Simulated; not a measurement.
# Au2O2Cs6, a composed functional: a self-consistent calculation at fixed positions

Program: an electronic-structure code (development build), plane waves with its own PAW datasets. The cell matches entry 1510109 of the Crystallography Open Database, at 1.021 times its volume per atom.

## Input

Lengths are in Å, energies in eV and positions fractional. Keys for the starting density, mixing and convergence are left out.

```yaml
crystal:
  lattice:
    - [7.88499107, 0.0, 0.0]
    - [-3.94249553, 6.82860367, 0.0]
    - [0.0, 0.0, 7.10958326]
  atoms:
    - { symbol: Au, position: [0.6667, 0.3333, 0.25] }
    - { symbol: Au, position: [0.3334, 0.6667, 0.75] }
    - { symbol: O, position: [0.0, 0.0, 0.0] }
    - { symbol: O, position: [0.0, 0.0, 0.5] }
    - { symbol: Cs, position: [0.1598, 0.3196, 0.25] }
    - { symbol: Cs, position: [0.8402, 0.1598, 0.75] }
    - { symbol: Cs, position: [0.6804, 0.8402, 0.25] }
    - { symbol: Cs, position: [0.8402, 0.6804, 0.75] }
    - { symbol: Cs, position: [0.1598, 0.8402, 0.25] }
    - { symbol: Cs, position: [0.3196, 0.1598, 0.75] }
kpoints:
  mp_grid: { grid: [3, 3, 3], shift: [0.0, 0.0, 0.0] }
magnetization:
  spin_polarized: false
scf:
  occupations: { method: fermi_dirac }
  lower_state_search: "off"
hamiltonian:
  pseudopotentials: { kind: paw }
  xc: { exchange: { rpbe: 0.8, rpw86: 0.2 }, correlation: lda }
basis:
  ecutwfc: 420
```

## Result

- Free energy: -62216.1493 eV per cell, -6221.6149 eV per atom (its zero depends on the PAW datasets)
- Energy extrapolated to zero smearing: -62216.1491 eV per cell
- Valence electrons: 104
- k-points at the start of the run: 8
- Spin: not polarised

Electrons near each atom are the smooth valence density's integral over a sphere (radii in Å: Au 1.40, O 0.95, Cs 1.40). The spheres may overlap, only waves up to 11 Å⁻¹ are summed, and the values aren't ionic charges.

| Atom | Electrons |
|---|---|
| Au 1 | 17.79 |
| Au 2 | 17.79 |
| O 3 | 5.60 |
| O 4 | 5.60 |
| Cs 5 | 6.74 |
| Cs 6 | 6.73 |
| Cs 7 | 6.73 |
| Cs 8 | 6.74 |
| Cs 9 | 6.73 |
| Cs 10 | 6.73 |

Long-wave Fourier components of the smooth valence density, as its integral over the cell times exp(-iG·r), in electrons:

| h k l | d, Å | Re | Im |
|---|---|---|---|
| 0 1 0 | 6.829 | 3.88 | 0.00 |
| 1 -1 0 | 6.829 | 3.87 | 0.01 |
| 1 0 0 | 6.829 | 3.87 | 0.01 |
| 0 1 1 | 4.925 | -18.5 | 0.00 |
| 0 1 -1 | 4.925 | 18.5 | 0.00 |
| 1 -1 1 | 4.925 | -18.5 | 0.01 |
| 1 -1 -1 | 4.925 | 18.5 | -0.01 |
| 1 0 1 | 4.925 | 18.5 | -0.01 |
| 1 0 -1 | 4.925 | -18.5 | 0.01 |
| 1 1 0 | 3.942 | 30.6 | -0.01 |
| 1 -2 0 | 3.942 | 30.6 | -0.01 |
| 2 -1 0 | 3.942 | 30.6 | -0.02 |
| 0 0 2 | 3.555 | -40.8 | 0.00 |
| 0 2 0 | 3.414 | -14.4 | 0.00 |

This state isn't known to be the ground state.
